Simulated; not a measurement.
# Pt4Pd8, RPBE: a self-consistent calculation at fixed positions

Program: an electronic-structure code (development build), plane waves with its own PAW datasets. The cell is disordered. It was generated, and needn't be a real material.

## Input

Lengths are in Å, energies in eV and positions fractional. Keys for the starting density, mixing and convergence are left out.

```yaml
crystal:
  lattice:
    - [6.210399, -0.197351, -0.958234]
    - [-0.042965, 5.541334, 0.557223]
    - [-0.526502, -0.090759, 5.087902]
  atoms:
    - { symbol: Pt, position: [0.964697, 0.078622, 0.353158] }
    - { symbol: Pt, position: [0.355236, 0.195574, 0.17361] }
    - { symbol: Pt, position: [0.47885, 0.654139, 0.242205] }
    - { symbol: Pt, position: [0.671806, 0.939139, 0.552562] }
    - { symbol: Pd, position: [0.217781, 0.304314, 0.67239] }
    - { symbol: Pd, position: [0.920686, 0.184786, 0.881091] }
    - { symbol: Pd, position: [0.89595, 0.593249, 0.686458] }
    - { symbol: Pd, position: [0.117448, 0.673379, 0.367713] }
    - { symbol: Pd, position: [0.576746, 0.3353, 0.595532] }
    - { symbol: Pd, position: [0.168082, 0.856896, 0.941039] }
    - { symbol: Pd, position: [0.780835, 0.792723, 0.036245] }
    - { symbol: Pd, position: [0.431368, 0.677131, 0.753582] }
kpoints:
  mp_grid: { grid: [3, 3, 4], shift: [0.0, 0.0, 0.5] }
magnetization:
  spin_polarized: false
scf:
  occupations: { method: fermi_dirac }
  lower_state_search: "off"
hamiltonian:
  pseudopotentials: { kind: paw }
  xc: rpbe
basis:
  ecutwfc: 420
```

## Result

- Free energy: -105976.8462 eV per cell, -8831.4039 eV per atom (its zero depends on the PAW datasets)
- Energy extrapolated to zero smearing: -105976.6311 eV per cell
- Valence electrons: 216
- k-points at the start of the run: 18
- Spin: not polarised

Electrons near each atom are the smooth valence density's integral over a sphere (radii in Å: Pt 1.40, Pd 1.40). The spheres may overlap, only waves up to 11 Å⁻¹ are summed, and the values aren't ionic charges.

| Atom | Electrons |
|---|---|
| Pt 1 | 17.50 |
| Pt 2 | 17.21 |
| Pt 3 | 17.60 |
| Pt 4 | 17.84 |
| Pd 5 | 17.99 |
| Pd 6 | 18.13 |
| Pd 7 | 18.04 |
| Pd 8 | 17.93 |
| Pd 9 | 18.18 |
| Pd 10 | 18.08 |
| Pd 11 | 18.09 |
| Pd 12 | 18.15 |

Long-wave Fourier components of the smooth valence density, as its integral over the cell times exp(-iG·r), in electrons:

| h k l | d, Å | Re | Im |
|---|---|---|---|
| 1 0 0 | 6.079 | 6.76 | -3.76 |
| 0 1 0 | 5.547 | 3.85 | 18.0 |
| 0 0 1 | 4.937 | -10.6 | 17.3 |
| 1 0 -1 | 4.408 | 19.9 | -11.3 |
| 1 -1 0 | 4.170 | 25.2 | 14.2 |
| 1 1 0 | 4.029 | 9.65 | 7.75 |
| 0 1 1 | 3.826 | 23.6 | -3.16 |
| 1 -1 -1 | 3.611 | 14.1 | 3.23 |
| 0 1 -1 | 3.564 | 6.28 | 26.8 |
| 1 0 1 | 3.436 | -0.92 | -2.91 |
| 1 1 -1 | 3.311 | -4.45 | -14.8 |
| 2 0 0 | 3.040 | 8.80 | 7.61 |
| 1 1 1 | 2.961 | 12.8 | -23.3 |
| 2 0 -1 | 2.936 | -12.7 | 35.1 |

This state isn't known to be the ground state.
